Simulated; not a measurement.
# Sr4Ca2, PBEsol: a self-consistent calculation at fixed positions

Program: an electronic-structure code (development build), plane waves with its own PAW datasets. The cell is a known structure type with other elements put in, at an estimated volume. It was generated, and needn't be a real material.

## Input

Lengths are in Å, energies in eV and positions fractional. Keys for the starting density, mixing and convergence are left out.

```yaml
crystal:
  lattice:
    - [0.0, 5.405154, 5.405154]
    - [5.405154, 0.0, 5.405154]
    - [5.405154, 5.405154, 0.0]
  atoms:
    - { symbol: Sr, position: [0.625, 0.625, 0.625] }
    - { symbol: Sr, position: [0.125, 0.625, 0.625] }
    - { symbol: Sr, position: [0.625, 0.625, 0.125] }
    - { symbol: Sr, position: [0.625, 0.125, 0.625] }
    - { symbol: Ca, position: [0.0, 0.0, 0.0] }
    - { symbol: Ca, position: [0.25, 0.25, 0.25] }
kpoints:
  mp_grid: { grid: [3, 3, 3], shift: [0.0, 0.0, 0.0] }
magnetization:
  spin_polarized: false
scf:
  occupations: { method: fermi_dirac }
  lower_state_search: "off"
hamiltonian:
  pseudopotentials: { kind: paw }
  xc: pbesol
basis:
  ecutwfc: 420
```

## Result

- Free energy: -17555.5217 eV per cell, -2925.9203 eV per atom (its zero depends on the PAW datasets)
- Energy extrapolated to zero smearing: -17555.4105 eV per cell
- Valence electrons: 60
- k-points at the start of the run: 4
- Spin: not polarised

Electrons near each atom are the smooth valence density's integral over a sphere (radii in Å: Sr 1.40, Ca 1.40). The spheres may overlap, only waves up to 11 Å⁻¹ are summed, and the values aren't ionic charges.

| Atom | Electrons |
|---|---|
| Sr 1 | 8.00 |
| Sr 2 | 8.00 |
| Sr 3 | 8.00 |
| Sr 4 | 8.00 |
| Ca 5 | 8.23 |
| Ca 6 | 8.23 |

Long-wave Fourier components of the smooth valence density, as its integral over the cell times exp(-iG·r), in electrons:

| h k l | d, Å | Re | Im |
|---|---|---|---|
| 0 0 1 | 6.241 | -2.92 | 2.92 |
| 0 1 0 | 6.241 | -2.92 | 2.92 |
| 1 0 0 | 6.241 | -2.92 | 2.92 |
| 1 1 1 | 6.241 | -2.92 | -2.92 |
| 0 1 -1 | 3.822 | 13.1 | 0.00 |
| 1 0 -1 | 3.822 | 13.1 | 0.00 |
| 1 1 2 | 3.822 | 13.1 | 0.00 |
| 1 -1 0 | 3.822 | 13.1 | 0.00 |
| 1 2 1 | 3.822 | 13.1 | 0.00 |
| 2 1 1 | 3.822 | 13.1 | 0.00 |
| 0 1 2 | 3.259 | 12.9 | 12.9 |
| 0 2 1 | 3.259 | 12.9 | 12.9 |
| 1 0 2 | 3.259 | 12.9 | 12.9 |
| 1 1 -1 | 3.259 | 12.9 | -12.9 |

This state isn't known to be the ground state.
